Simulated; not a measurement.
# Cs2Ho2Zn2Te6, PBE: a self-consistent calculation at fixed positions

Program: an electronic-structure code (development build), plane waves with its own PAW datasets. The cell is strained, with displaced atoms. It was generated, and needn't be a real material.

## Input

Lengths are in Å, energies in eV and positions fractional. Keys for the starting density, mixing and convergence are left out.

```yaml
crystal:
  lattice:
    - [4.248596, 0.020261, 0.046294]
    - [2.085589, -8.029445, 0.02246]
    - [-0.122524, -0.000952, -11.201743]
  atoms:
    - { symbol: Cs, position: [0.736627, 0.514373, 0.745471] }
    - { symbol: Cs, position: [0.287853, 0.482376, 0.247945] }
    - { symbol: Ho, position: [0.976255, 0.99809, 0.004018] }
    - { symbol: Ho, position: [0.00949, 0.987993, 0.497548] }
    - { symbol: Zn, position: [0.508436, 0.089531, 0.76282] }
    - { symbol: Zn, position: [0.569434, 0.928531, 0.245682] }
    - { symbol: Te, position: [0.407741, 0.232948, 0.961698] }
    - { symbol: Te, position: [0.605917, 0.769509, 0.44098] }
    - { symbol: Te, position: [0.635625, 0.739549, 0.04628] }
    - { symbol: Te, position: [0.349787, 0.247957, 0.549238] }
    - { symbol: Te, position: [0.083247, 0.880653, 0.764647] }
    - { symbol: Te, position: [0.891549, 0.122167, 0.238422] }
kpoints:
  mp_grid: { grid: [5, 3, 2], shift: [0.5, 0.0, 0.0] }
magnetization:
  spin_polarized: false
scf:
  occupations: { method: fermi_dirac }
  lower_state_search: "off"
hamiltonian:
  pseudopotentials: { kind: paw }
  xc: pbe
basis:
  ecutwfc: 420
```

## Result

- Free energy: -82503.7494 eV per cell, -6875.3125 eV per atom (its zero depends on the PAW datasets)
- Energy extrapolated to zero smearing: -82503.0556 eV per cell
- Valence electrons: 180
- k-points at the start of the run: 16
- Spin: not polarised

Electrons near each atom are the smooth valence density's integral over a sphere (radii in Å: Cs 1.40, Ho 1.40, Zn 1.40, Te 1.40). The spheres may overlap, only waves up to 11 Å⁻¹ are summed, and the values aren't ionic charges.

| Atom | Electrons |
|---|---|
| Cs 1 | 6.71 |
| Cs 2 | 6.71 |
| Ho 3 | 19.14 |
| Ho 4 | 19.03 |
| Zn 5 | 11.31 |
| Zn 6 | 11.46 |
| Te 7 | 14.30 |
| Te 8 | 14.32 |
| Te 9 | 14.20 |
| Te 10 | 14.19 |
| Te 11 | 14.26 |
| Te 12 | 14.34 |

Long-wave Fourier components of the smooth valence density, as the integral over the cell of the density times exp(-iG·r), in electrons:

| h k l | d, Å | Re | Im |
|---|---|---|---|
| 0 0 1 | 11.200 | 4.33 | -2.50 |
| 0 1 0 | 8.039 | 67.4 | 0.19 |
| 0 1 1 | 6.531 | 8.34 | -2.26 |
| 0 1 -1 | 6.531 | -5.01 | 0.08 |
| 0 0 2 | 5.600 | 20.2 | 0.88 |
| 0 1 2 | 4.595 | 6.09 | 4.47 |
| 0 1 -2 | 4.595 | 15.6 | -2.29 |
| 1 0 0 | 4.117 | -2.41 | 7.89 |
| 1 1 0 | 4.097 | 4.45 | 9.21 |
| 0 2 0 | 4.020 | 6.35 | 0.33 |
| 1 0 -1 | 3.891 | -18.2 | 6.36 |
| 1 1 -1 | 3.874 | 11.9 | 4.27 |
| 1 0 1 | 3.838 | 15.6 | 8.92 |
| 1 1 1 | 3.822 | -7.00 | 6.05 |

This state isn't known to be the ground state. Spin polarisation was switched off, and a magnetic state may lie much lower.
